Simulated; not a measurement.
# CoF3K, r2SCAN: a self-consistent calculation at fixed positions

Program: an electronic-structure code (development build), plane waves with its own PAW datasets. The cell is a known structure type with other elements put in, at an estimated volume. It was generated, and needn't be a real material.

## Input

Lengths are in Å, energies in eV and positions fractional. Keys for the starting density, mixing and convergence are left out.

```yaml
crystal:
  lattice:
    - [4.08377015, 0.0, 0.0]
    - [0.0, 4.08377015, 0.0]
    - [0.0, 0.0, 4.08377015]
  atoms:
    - { symbol: Co, position: [0.0, 0.0, 0.0], spin: 3.0 }
    - { symbol: F, position: [0.5, 0.0, 0.0] }
    - { symbol: F, position: [0.0, 0.5, 0.0] }
    - { symbol: F, position: [0.0, 0.0, 0.5] }
    - { symbol: K, position: [0.5, 0.5, 0.5] }
kpoints:
  mp_grid: { grid: [5, 5, 5], shift: [0.5, 0.5, 0.5] }
magnetization:
  spin_polarized: true
scf:
  occupations: { method: fermi_dirac, width: 0.0532 }
hamiltonian:
  pseudopotentials: { kind: paw }
  xc: r2scan
basis:
  ecutwfc: 500
```

## Result

- Free energy: -9107.6263 eV per cell, -1821.5253 eV per atom (its zero depends on the PAW datasets)
- Energy extrapolated to zero smearing: -9107.6263 eV per cell
- Valence electrons: 47
- k-points at the start of the run: 63 (the crystal's symmetry wasn't imposed)
- Spin: collinear
- Total spin moment of the cell: about 3.0 μB

Electrons near each atom are the smooth valence density's integral over a sphere (radii in Å: Co 1.39, F 0.96, K 1.40). The spheres may overlap, only waves up to 11 Å⁻¹ are summed, and the values aren't ionic charges. The spin moments are the program's own, from other spheres that don't overlap.

| Atom | Electrons | Spin moment, μB |
|---|---|---|
| Co 1 | 16.41 | 2.63 |
| F 2 | 6.75 | 0.07 |
| F 3 | 6.75 | 0.07 |
| F 4 | 6.75 | 0.07 |
| K 5 | 7.81 | 0.00 |

Long-wave Fourier components of the smooth valence density, as its integral over the cell times exp(-iG·r), in electrons:

| h k l | d, Å | Re | Im |
|---|---|---|---|
| 0 0 1 | 4.084 | 13.9 | 0.00 |
| 0 1 0 | 4.084 | 13.9 | 0.00 |
| 1 0 0 | 4.084 | 13.9 | 0.00 |
| 0 1 1 | 2.888 | 11.7 | 0.00 |
| 0 1 -1 | 2.888 | 11.6 | 0.00 |
| 1 0 1 | 2.888 | 11.7 | 0.00 |
| 1 0 -1 | 2.888 | 11.6 | 0.00 |
| 1 1 0 | 2.888 | 11.7 | 0.00 |
| 1 -1 0 | 2.888 | 11.6 | 0.00 |
| 1 1 1 | 2.358 | -7.05 | 0.00 |
| 1 1 -1 | 2.358 | -7.08 | 0.00 |
| 1 -1 1 | 2.358 | -7.08 | 0.00 |
| 1 -1 -1 | 2.358 | -7.08 | 0.00 |
| 0 0 2 | 2.042 | 25.1 | 0.00 |

This state isn't known to be the ground state.
